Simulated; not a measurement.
# ZrF6Cs2, r2SCAN: a self-consistent calculation at fixed positions

Program: an electronic-structure code (development build), plane waves with its own PAW datasets. The cell is disordered. It was generated, and needn't be a real material.

## Input

Lengths are in Å, energies in eV and positions fractional. Keys for the starting density, mixing and convergence are left out.

```yaml
crystal:
  lattice:
    - [6.57956, -1.525213, 0.624121]
    - [0.065961, 4.768334, 0.950951]
    - [0.911767, 0.443957, 6.253098]
  atoms:
    - { symbol: Zr, position: [0.238204, 0.678199, 0.69703] }
    - { symbol: F, position: [0.28039, 0.867254, 0.28846] }
    - { symbol: F, position: [0.280307, 0.842644, 0.023371] }
    - { symbol: F, position: [0.088509, 0.207958, 0.520903] }
    - { symbol: F, position: [0.602012, 0.683581, 0.976932] }
    - { symbol: F, position: [0.100609, 0.533011, 0.310513] }
    - { symbol: F, position: [0.887083, 0.60196, 0.940272] }
    - { symbol: Cs, position: [0.917104, 0.028194, 0.184963] }
    - { symbol: Cs, position: [0.63695, 0.283612, 0.703823] }
kpoints:
  mp_grid: { grid: [3, 4, 3], shift: [0.0, 0.5, 0.0] }
magnetization:
  spin_polarized: false
scf:
  occupations: { method: fermi_dirac }
  lower_state_search: "off"
hamiltonian:
  pseudopotentials: { kind: paw }
  xc: r2scan
basis:
  ecutwfc: 500
```

## Result

- Free energy: -20419.9227 eV per cell, -2268.8803 eV per atom (its zero depends on the PAW datasets)
- Energy extrapolated to zero smearing: -20419.8581 eV per cell
- Valence electrons: 72
- k-points at the start of the run: 18
- Spin: not polarised

Electrons near each atom are the smooth valence density's integral over a sphere (radii in Å: Zr 1.40, F 0.96, Cs 1.40). The spheres may overlap, only waves up to 11 Å⁻¹ are summed, and the values aren't ionic charges.

| Atom | Electrons |
|---|---|
| Zr 1 | 9.47 |
| F 2 | 6.66 |
| F 3 | 6.67 |
| F 4 | 6.61 |
| F 5 | 6.64 |
| F 6 | 6.65 |
| F 7 | 6.64 |
| Cs 8 | 6.71 |
| Cs 9 | 6.68 |

Long-wave Fourier components of the smooth valence density, as its integral over the cell times exp(-iG·r), in electrons:

| h k l | d, Å | Re | Im |
|---|---|---|---|
| 1 0 0 | 6.395 | 10.5 | -13.3 |
| 0 0 1 | 5.867 | 6.72 | -0.44 |
| 1 0 1 | 5.089 | -12.0 | 1.32 |
| 0 1 0 | 4.528 | -3.83 | 16.1 |
| 0 1 1 | 4.306 | 1.29 | 8.19 |
| 1 -1 0 | 4.256 | -14.4 | 0.13 |
| 1 0 -1 | 3.824 | -0.41 | 17.0 |
| 1 -1 -1 | 3.646 | -1.92 | -7.93 |
| 1 1 1 | 3.502 | -4.92 | -3.66 |
| 1 1 0 | 3.310 | 7.08 | -9.86 |
| 1 -1 1 | 3.275 | 3.89 | -6.45 |
| 2 0 1 | 3.209 | 2.05 | 8.03 |
| 2 0 0 | 3.197 | -8.62 | -7.27 |
| 0 1 -1 | 3.135 | -3.20 | 22.7 |

This state isn't known to be the ground state.
